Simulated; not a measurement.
# Se6Na2, r2SCAN: a self-consistent calculation at fixed positions

Program: an electronic-structure code (development build), plane waves with its own PAW datasets. The cell is a known structure type with other elements put in, then strained and with its atoms displaced. It was generated, and needn't be a real material.

## Input

Lengths are in Å, energies in eV and positions fractional. Keys for the starting density, mixing and convergence are left out.

```yaml
crystal:
  lattice:
    - [1.83847, 3.128875, 0.052278]
    - [-1.802112, 3.107884, 0.048362]
    - [0.017314, 0.256858, 15.833611]
  atoms:
    - { symbol: Se, position: [0.336574, 0.326285, 0.144567] }
    - { symbol: Se, position: [0.674929, 0.66607, 0.638215] }
    - { symbol: Se, position: [0.350722, 0.337541, 0.358101] }
    - { symbol: Se, position: [0.668188, 0.669879, 0.857568] }
    - { symbol: Se, position: [0.029141, 0.98373, 0.25076] }
    - { symbol: Se, position: [0.997053, 0.99404, 0.753877] }
    - { symbol: Na, position: [0.994603, 0.02296, 0.995733] }
    - { symbol: Na, position: [0.002397, 0.972083, 0.500756] }
kpoints:
  mp_grid: { grid: [6, 6, 2], shift: [0.0, 0.5, 0.0] }
magnetization:
  spin_polarized: false
scf:
  occupations: { method: fermi_dirac, width: 0.0282 }
  lower_state_search: "off"
hamiltonian:
  pseudopotentials: { kind: paw }
  xc: r2scan
total_charge: -2
basis:
  ecutwfc: 500
```

## Result

- Free energy: -35828.5030 eV per cell, -4478.5629 eV per atom (its zero depends on the PAW datasets)
- Energy extrapolated to zero smearing: -35828.4994 eV per cell
- Valence electrons: 116
- k-points at the start of the run: 36
- Spin: not polarised

Electrons near each atom are the smooth valence density's integral over a sphere (radii in Å: Se 1.40, Na 1.40). The spheres may overlap, only waves up to 11 Å⁻¹ are summed, and the values aren't ionic charges.

| Atom | Electrons |
|---|---|
| Se 1 | 15.11 |
| Se 2 | 15.07 |
| Se 3 | 15.12 |
| Se 4 | 15.14 |
| Se 5 | 15.05 |
| Se 6 | 15.00 |
| Na 7 | 8.34 |
| Na 8 | 8.35 |

Long-wave Fourier components of the smooth valence density, as its integral over the cell times exp(-iG·r), in electrons:

| h k l | d, Å | Re | Im |
|---|---|---|---|
| 0 0 1 | 15.827 | -0.24 | -0.09 |
| 0 0 2 | 7.914 | -25.7 | 1.17 |
| 0 0 3 | 5.276 | -1.63 | 2.14 |
| 0 0 4 | 3.957 | -6.77 | -1.28 |
| 0 0 5 | 3.166 | 3.39 | 1.56 |
| 1 0 0 | 3.160 | 12.5 | -0.57 |
| 0 1 0 | 3.128 | 13.3 | 1.76 |
| 1 1 0 | 3.117 | 13.4 | 1.05 |
| 1 0 1 | 3.109 | -31.2 | 1.72 |
| 1 0 -1 | 3.088 | 32.3 | -2.14 |
| 1 1 1 | 3.077 | 27.9 | -3.36 |
| 0 1 1 | 3.077 | -28.2 | -2.02 |
| 0 1 -1 | 3.060 | 30.1 | -2.71 |
| 1 1 -1 | 3.040 | -28.6 | -1.22 |

This state isn't known to be the ground state.
